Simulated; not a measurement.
# AuCuCaS2, r2SCAN: a self-consistent calculation at fixed positions

Program: an electronic-structure code (development build), plane waves with its own PAW datasets. The cell is a crystal's, with a point defect. It was generated, and needn't be a real material.

## Input

Lengths are in Å, energies in eV and positions fractional. Keys for the starting density, mixing and convergence are left out.

```yaml
crystal:
  lattice:
    - [1.958851, 3.416963, -0.044338]
    - [-1.955254, 3.414887, -0.063961]
    - [0.032488, -0.103518, 6.735686]
  atoms:
    - { symbol: Au, position: [0.346812, 0.337309, 0.362825] }
    - { symbol: Cu, position: [0.663716, 0.677754, 0.620492] }
    - { symbol: Ca, position: [0.023168, 0.972907, 0.989494] }
    - { symbol: S, position: [0.340457, 0.333628, 0.74146] }
    - { symbol: S, position: [0.680917, 0.653066, 0.259129] }
kpoints:
  mp_grid: { grid: [5, 5, 3], shift: [0.0, 0.0, 0.0] }
magnetization:
  spin_polarized: false
scf:
  occupations: { method: tetrahedron }
  lower_state_search: "off"
hamiltonian:
  pseudopotentials: { kind: paw }
  xc: r2scan
basis:
  ecutwfc: 500
```

## Result

- Free energy: -23432.0445 eV per cell, -4686.4089 eV per atom (its zero depends on the PAW datasets)
- Valence electrons: 60
- k-points at the start of the run: 38
- Spin: not polarised

Electrons near each atom are the smooth valence density's integral over a sphere (radii in Å: Au 1.40, Cu 1.40, Ca 1.40, S 1.32). The spheres may overlap, only waves up to 11 Å⁻¹ are summed, and the values aren't ionic charges.

| Atom | Electrons |
|---|---|
| Au 1 | 18.14 |
| Cu 2 | 18.59 |
| Ca 3 | 8.46 |
| S 4 | 5.52 |
| S 5 | 5.71 |

Long-wave Fourier components of the smooth valence density, as its integral over the cell times exp(-iG·r), in electrons:

| h k l | d, Å | Re | Im |
|---|---|---|---|
| 0 0 1 | 6.733 | -16.1 | -0.13 |
| 1 1 0 | 3.415 | -10.5 | -0.75 |
| 1 0 0 | 3.398 | -12.3 | 1.80 |
| 0 1 0 | 3.394 | -10.8 | 3.64 |
| 0 0 2 | 3.366 | -1.35 | -1.74 |
| 1 1 -1 | 3.084 | 2.76 | 3.36 |
| 0 1 -1 | 3.060 | 26.7 | -2.90 |
| 1 0 -1 | 3.042 | 26.9 | -3.64 |
| 1 0 1 | 3.025 | 4.26 | -3.66 |
| 1 1 1 | 3.008 | 26.5 | 0.67 |
| 0 1 1 | 3.002 | 1.96 | -1.29 |
| 1 1 -2 | 2.436 | 25.7 | -5.87 |
| 0 1 -2 | 2.419 | -12.6 | 1.27 |
| 1 0 -2 | 2.400 | -12.1 | -1.03 |

This state isn't known to be the ground state.
